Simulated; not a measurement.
# TiS2Li, a composed functional: a self-consistent calculation at fixed positions

Program: an electronic-structure code (development build), plane waves with its own PAW datasets. The cell is strained, with displaced atoms. It was generated, and needn't be a real material.

## Input

Lengths are in Å, energies in eV and positions fractional. Keys for the starting density, mixing and convergence are left out.

```yaml
crystal:
  lattice:
    - [3.42334, 0.015149, -0.010057]
    - [-1.69855, 3.013889, 0.030351]
    - [-0.016818, 0.048896, 5.73403]
  atoms:
    - { symbol: Ti, position: [0.932431, 0.969419, 0.979503] }
    - { symbol: S, position: [0.362168, 0.693462, 0.302554] }
    - { symbol: S, position: [0.698381, 0.338635, 0.73044] }
    - { symbol: Li, position: [0.00272, 0.988693, 0.490161] }
kpoints:
  mp_grid: { grid: [6, 6, 3], shift: [0.0, 0.0, 0.0] }
magnetization:
  spin_polarized: false
scf:
  occupations: { method: tetrahedron }
  lower_state_search: "off"
hamiltonian:
  pseudopotentials: { kind: paw }
  xc: { exchange: b88, correlation: vwn5 }
basis:
  ecutwfc: 420
```

## Result

- Free energy: -4585.2704 eV per cell, -1146.3176 eV per atom (its zero depends on the PAW datasets)
- Valence electrons: 27
- k-points at the start of the run: 56
- Spin: not polarised

Electrons near each atom are the smooth valence density's integral over a sphere (radii in Å: Ti 1.40, S 1.32, Li 1.40). The spheres may overlap, only waves up to 11 Å⁻¹ are summed, and the values aren't ionic charges.

| Atom | Electrons |
|---|---|
| Ti 1 | 10.92 |
| S 2 | 5.47 |
| S 3 | 5.59 |
| Li 4 | 3.56 |

Long-wave Fourier components of the smooth valence density, as its integral over the cell times exp(-iG·r), in electrons:

| h k l | d, Å | Re | Im |
|---|---|---|---|
| 0 0 1 | 5.733 | 5.38 | 1.33 |
| 0 1 0 | 3.021 | 6.72 | 1.80 |
| 1 0 0 | 2.990 | 5.91 | 3.50 |
| 1 -1 0 | 2.967 | 5.92 | 1.79 |
| 0 0 2 | 2.867 | 4.11 | 3.04 |
| 0 1 1 | 2.692 | 8.75 | 1.00 |
| 1 0 1 | 2.654 | 0.79 | 4.37 |
| 0 1 -1 | 2.654 | 1.45 | 0.39 |
| 1 -1 -1 | 2.650 | 1.89 | 0.92 |
| 1 0 -1 | 2.647 | 8.57 | 1.70 |
| 1 -1 1 | 2.621 | 8.08 | 1.61 |
| 0 1 2 | 2.097 | 6.19 | 2.56 |
| 1 -1 -2 | 2.076 | 8.25 | -0.22 |
| 1 0 2 | 2.072 | 6.87 | 2.75 |

This state isn't known to be the ground state.
